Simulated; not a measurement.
# Ge4Yb4Lu4, PBE: a self-consistent calculation at fixed positions

Program: an electronic-structure code (development build), plane waves with its own PAW datasets. The cell is a known structure type with other elements put in, then strained and with its atoms displaced. It was generated, and needn't be a real material.

## Input

Lengths are in Å, energies in eV and positions fractional. Keys for the starting density, mixing and convergence are left out.

```yaml
crystal:
  lattice:
    - [7.327069, 0.004268, -0.094084]
    - [0.002671, 4.490727, -0.030109]
    - [-0.104657, -0.053512, 7.984279]
  atoms:
    - { symbol: Ge, position: [0.792241, 0.250081, 0.611743] }
    - { symbol: Ge, position: [0.715133, 0.750931, 0.102977] }
    - { symbol: Ge, position: [0.285237, 0.244248, 0.884248] }
    - { symbol: Ge, position: [0.218597, 0.753901, 0.387285] }
    - { symbol: Yb, position: [0.163697, 0.243956, 0.555203] }
    - { symbol: Yb, position: [0.345838, 0.75923, 0.067401] }
    - { symbol: Yb, position: [0.652337, 0.2536, 0.949407] }
    - { symbol: Yb, position: [0.845065, 0.752196, 0.440192] }
    - { symbol: Lu, position: [0.514976, 0.237408, 0.315261] }
    - { symbol: Lu, position: [0.99911, 0.77878, 0.801974] }
    - { symbol: Lu, position: [0.008848, 0.234622, 0.198368] }
    - { symbol: Lu, position: [0.495729, 0.760886, 0.694703] }
kpoints:
  mp_grid: { grid: [3, 4, 3], shift: [0.0, 0.5, 0.5] }
magnetization:
  spin_polarized: false
scf:
  occupations: { method: fermi_dirac }
  lower_state_search: "off"
hamiltonian:
  pseudopotentials: { kind: paw }
  xc: pbe
basis:
  ecutwfc: 420
```

## Result

- Free energy: -131293.0223 eV per cell, -10941.0852 eV per atom (its zero depends on the PAW datasets)
- Energy extrapolated to zero smearing: -131292.7858 eV per cell
- Valence electrons: 252
- k-points at the start of the run: 18
- Spin: not polarised

Electrons near each atom are the smooth valence density's integral over a sphere (radii in Å: Ge 1.40, Yb 1.40, Lu 1.40). The spheres may overlap, only waves up to 11 Å⁻¹ are summed, and the values aren't ionic charges.

| Atom | Electrons |
|---|---|
| Ge 1 | 13.21 |
| Ge 2 | 13.25 |
| Ge 3 | 13.21 |
| Ge 4 | 13.25 |
| Yb 5 | 22.42 |
| Yb 6 | 22.37 |
| Yb 7 | 22.42 |
| Yb 8 | 22.39 |
| Lu 9 | 22.91 |
| Lu 10 | 22.89 |
| Lu 11 | 22.91 |
| Lu 12 | 22.88 |

Long-wave Fourier components of the smooth valence density, as its integral over the cell times exp(-iG·r), in electrons:

| h k l | d, Å | Re | Im |
|---|---|---|---|
| 0 0 1 | 7.982 | -2.25 | -1.54 |
| 1 0 0 | 7.325 | -1.06 | -0.61 |
| 1 0 -1 | 5.468 | -22.9 | 0.82 |
| 1 0 1 | 5.329 | -21.0 | 1.27 |
| 0 1 0 | 4.490 | 11.3 | -0.26 |
| 0 0 2 | 3.991 | 4.31 | 0.10 |
| 0 1 -1 | 3.936 | 18.1 | 0.15 |
| 0 1 1 | 3.891 | -17.1 | 2.15 |
| 1 1 0 | 3.830 | 2.91 | -2.15 |
| 1 -1 0 | 3.827 | 2.32 | -2.28 |
| 2 0 0 | 3.663 | 8.83 | -2.39 |
| 1 0 -2 | 3.543 | -2.11 | 2.62 |
| 1 1 -1 | 3.487 | 24.9 | -1.20 |
| 1 0 2 | 3.467 | -4.59 | 2.81 |

This state isn't known to be the ground state.
